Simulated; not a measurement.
# S4Be4O16Se, r2SCAN: a self-consistent calculation at fixed positions

Program: an electronic-structure code (development build), plane waves with its own PAW datasets. The cell is a crystal's, with a point defect. It was generated, and needn't be a real material. It carries a charge of +2 e.

## Input

Lengths are in Å, energies in eV and positions fractional. Keys for the starting density, mixing and convergence are left out.

```yaml
crystal:
  lattice:
    - [2.46528, 6.957049, 3.701245]
    - [6.97867, -2.137539, 3.618433]
    - [2.347977, 2.287472, -3.563334]
  atoms:
    - { symbol: S, position: [0.008651, 0.00724, 0.012775] }
    - { symbol: S, position: [0.991147, 0.511133, 0.500122] }
    - { symbol: S, position: [0.493001, 0.248105, 0.746771] }
    - { symbol: S, position: [0.514364, 0.755699, 0.247876] }
    - { symbol: Be, position: [0.378252, 0.435816, 0.318054] }
    - { symbol: Be, position: [0.380316, 0.925532, 0.791114] }
    - { symbol: Be, position: [0.87511, 0.192321, 0.555416] }
    - { symbol: Be, position: [0.878325, 0.687594, 0.057781] }
    - { symbol: O, position: [0.186986, 0.409694, 0.312804] }
    - { symbol: O, position: [0.185131, 0.915677, 0.816206] }
    - { symbol: O, position: [0.67588, 0.158188, 0.574576] }
    - { symbol: O, position: [0.680506, 0.66908, 0.089872] }
    - { symbol: O, position: [0.494024, 0.312973, 0.057697] }
    - { symbol: O, position: [0.507639, 0.800994, 0.5472] }
    - { symbol: O, position: [0.994061, 0.047301, 0.304946] }
    - { symbol: O, position: [0.0076, 0.547643, 0.810294] }
    - { symbol: O, position: [0.445388, 0.408685, 0.591479] }
    - { symbol: O, position: [0.456766, 0.915154, 0.094469] }
    - { symbol: O, position: [0.938872, 0.160205, 0.857104] }
    - { symbol: O, position: [0.947848, 0.664402, 0.340251] }
    - { symbol: O, position: [0.366377, 0.145936, 0.768154] }
    - { symbol: O, position: [0.364437, 0.631637, 0.273913] }
    - { symbol: O, position: [0.868584, 0.381294, 0.534346] }
    - { symbol: O, position: [0.858174, 0.881854, 0.035765] }
    - { symbol: Se, position: [0.709978, 0.405146, 0.177985] }
kpoints:
  mp_grid: { grid: [3, 3, 4], shift: [0.5, 0.5, 0.0] }
magnetization:
  spin_polarized: false
scf:
  occupations: { method: gaussian, width: 0.0157 }
  lower_state_search: "off"
hamiltonian:
  pseudopotentials: { kind: paw }
  xc: r2scan
total_charge: 2
basis:
  ecutwfc: 500
```

## Result

- Free energy: -18574.1002 eV per cell, -742.9640 eV per atom (its zero depends on the PAW datasets)
- Energy extrapolated to zero smearing: -18574.1002 eV per cell
- Valence electrons: 142
- k-points at the start of the run: 19
- Spin: not polarised

Electrons near each atom are the smooth valence density's integral over a sphere (radii in Å: S 1.32, Be 1.31, O 0.95, Se 1.40). The spheres may overlap, only waves up to 11 Å⁻¹ are summed, and the values aren't ionic charges.

| Atom | Electrons |
|---|---|
| S 1 | 8.68 |
| S 2 | 8.13 |
| S 3 | 8.93 |
| S 4 | 9.06 |
| Be 5 | 4.97 |
| Be 6 | 3.92 |
| Be 7 | 4.24 |
| Be 8 | 4.63 |
| O 9 | 5.73 |
| O 10 | 5.86 |
| O 11 | 5.85 |
| O 12 | 6.06 |
| O 13 | 5.86 |
| O 14 | 6.02 |
| O 15 | 6.07 |
| O 16 | 5.85 |
| O 17 | 5.95 |
| O 18 | 5.85 |
| O 19 | 5.90 |
| O 20 | 5.92 |
| O 21 | 5.93 |
| O 22 | 5.67 |
| O 23 | 5.84 |
| O 24 | 5.71 |
| Se 25 | 14.49 |

Long-wave Fourier components of the smooth valence density, as the integral over the cell of the density times exp(-iG·r), in electrons:

| h k l | d, Å | Re | Im |
|---|---|---|---|
| 0 1 0 | 7.889 | -12.1 | -8.28 |
| 1 0 0 | 7.817 | -4.45 | 14.7 |
| 1 1 0 | 6.400 | 8.94 | -7.46 |
| 1 -1 0 | 4.972 | -2.87 | -11.2 |
| 0 0 1 | 4.712 | 5.55 | -13.3 |
| 1 0 1 | 4.515 | 12.1 | 8.14 |
| 0 1 -1 | 4.215 | -0.35 | -12.4 |
| 1 1 1 | 4.019 | -3.10 | -11.8 |
| 0 2 0 | 3.944 | 4.23 | 12.4 |
| 1 2 0 | 3.934 | 20.0 | -20.7 |
| 2 0 0 | 3.909 | 21.8 | 13.9 |
| 2 1 0 | 3.908 | 7.81 | 9.70 |
| 0 1 1 | 3.894 | 24.9 | 22.2 |
| 1 -1 1 | 3.826 | 22.6 | -21.1 |

This state isn't known to be the ground state.
